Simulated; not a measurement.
# Ge2Mn, r2SCAN: a self-consistent calculation at fixed positions

Program: an electronic-structure code (development build), plane waves with its own PAW datasets. The cell is a known structure type with other elements put in, at an estimated volume. It was generated, and needn't be a real material.

## Input

Lengths are in Å, energies in eV and positions fractional. Keys for the starting density, mixing and convergence are left out.

```yaml
crystal:
  lattice:
    - [0.0, 2.706183, 2.706183]
    - [2.706183, 0.0, 2.706183]
    - [2.706183, 2.706183, 0.0]
  atoms:
    - { symbol: Ge, position: [0.25, 0.25, 0.25] }
    - { symbol: Ge, position: [0.75, 0.75, 0.75] }
    - { symbol: Mn, position: [0.0, 0.0, 0.0] }
kpoints:
  mp_grid: { grid: [6, 6, 6], shift: [0.0, 0.0, 0.0] }
magnetization:
  spin_polarized: false
scf:
  occupations: { method: fermi_dirac }
  lower_state_search: "off"
hamiltonian:
  pseudopotentials: { kind: paw }
  xc: r2scan
basis:
  ecutwfc: 500
```

## Result

- Free energy: -12507.9256 eV per cell, -4169.3085 eV per atom (its zero depends on the PAW datasets)
- Energy extrapolated to zero smearing: -12507.8640 eV per cell
- Valence electrons: 43
- k-points at the start of the run: 16
- Spin: not polarised

Electrons near each atom are the smooth valence density's integral over a sphere (radii in Å: Ge 1.40, Mn 1.40). The spheres may overlap, only waves up to 11 Å⁻¹ are summed, and the values aren't ionic charges.

| Atom | Electrons |
|---|---|
| Ge 1 | 13.64 |
| Ge 2 | 13.64 |
| Mn 3 | 15.58 |

Long-wave Fourier components of the smooth valence density, as its integral over the cell times exp(-iG·r), in electrons:

| h k l | d, Å | Re | Im |
|---|---|---|---|
| 0 0 1 | 3.125 | 10.8 | 0.00 |
| 0 1 0 | 3.125 | 10.8 | 0.00 |
| 1 0 0 | 3.125 | 10.8 | 0.00 |
| 1 1 1 | 3.125 | 10.8 | 0.00 |
| 0 1 1 | 2.706 | -8.37 | 0.00 |
| 1 0 1 | 2.706 | -8.37 | 0.00 |
| 1 1 0 | 2.706 | -8.37 | 0.00 |
| 0 1 -1 | 1.914 | 21.2 | 0.00 |
| 1 0 -1 | 1.914 | 21.2 | 0.00 |
| 1 1 2 | 1.914 | 21.2 | 0.00 |
| 1 2 1 | 1.914 | 21.2 | 0.00 |
| 1 -1 0 | 1.914 | 21.2 | 0.00 |
| 2 1 1 | 1.914 | 21.2 | 0.00 |
| 0 1 2 | 1.632 | 5.81 | 0.00 |

This state isn't known to be the ground state.
